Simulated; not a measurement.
# V2Cl4, PBEsol: a self-consistent calculation at fixed positions

Program: an electronic-structure code (development build), plane waves with its own PAW datasets. The cell is a known structure type with other elements put in, at an estimated volume. It was generated, and needn't be a real material.

## Input

Lengths are in Å, energies in eV and positions fractional. Keys for the starting density, mixing and convergence are left out.

```yaml
crystal:
  lattice:
    - [5.9120007, 0.0, 0.0]
    - [0.0, 5.9120007, 0.0]
    - [0.0, 0.0, 3.88626357]
  atoms:
    - { symbol: V, position: [0.0, 0.0, 0.0], spin: 3.0 }
    - { symbol: V, position: [0.5, 0.5, 0.5], spin: 3.0 }
    - { symbol: Cl, position: [0.304, 0.304, 0.0] }
    - { symbol: Cl, position: [0.696, 0.696, 0.0] }
    - { symbol: Cl, position: [0.804, 0.196, 0.5] }
    - { symbol: Cl, position: [0.196, 0.804, 0.5] }
kpoints:
  mp_grid: { grid: [3, 3, 5], shift: [0.5, 0.5, 0.5] }
magnetization:
  spin_polarized: true
scf:
  occupations: { method: fermi_dirac }
hamiltonian:
  pseudopotentials: { kind: paw }
  xc: pbesol
basis:
  ecutwfc: 420
```

## Result

- Free energy: -10019.8974 eV per cell, -1669.9829 eV per atom (its zero depends on the PAW datasets)
- Energy extrapolated to zero smearing: -10019.8819 eV per cell
- Valence electrons: 54
- k-points at the start of the run: 9
- Spin: collinear
- Total spin moment of the cell: about 6.0 μB

Electrons near each atom are the smooth valence density's integral over a sphere (radii in Å: V 1.40, Cl 1.28). The spheres may overlap, only waves up to 11 Å⁻¹ are summed, and the values aren't ionic charges. The spin moments are the program's own, from other spheres that don't overlap.

| Atom | Electrons | Spin moment, μB |
|---|---|---|
| V 1 | 11.84 | 2.49 |
| V 2 | 11.84 | 2.49 |
| Cl 3 | 6.23 | -0.01 |
| Cl 4 | 6.23 | -0.01 |
| Cl 5 | 6.23 | -0.01 |
| Cl 6 | 6.23 | -0.01 |

Long-wave Fourier components of the smooth valence density, as the integral over the cell of the density times exp(-iG·r), in electrons:

| h k l | d, Å | Re | Im |
|---|---|---|---|
| 1 1 0 | 4.180 | 22.0 | 0.00 |
| 1 -1 0 | 4.180 | 22.0 | 0.00 |
| 0 1 1 | 3.248 | 12.3 | 0.00 |
| 0 1 -1 | 3.248 | 12.3 | 0.00 |
| 1 0 1 | 3.248 | 12.3 | 0.00 |
| 1 0 -1 | 3.248 | 12.3 | 0.00 |
| 0 2 0 | 2.956 | 5.99 | 0.00 |
| 2 0 0 | 2.956 | 5.99 | 0.00 |
| 1 1 1 | 2.846 | -11.5 | 0.00 |
| 1 1 -1 | 2.846 | -11.5 | 0.00 |
| 1 -1 1 | 2.846 | 11.5 | 0.00 |
| 1 -1 -1 | 2.846 | 11.5 | 0.00 |
| 1 2 0 | 2.644 | 6.74 | 0.00 |
| 1 -2 0 | 2.644 | -6.74 | 0.00 |

This state isn't known to be the ground state.
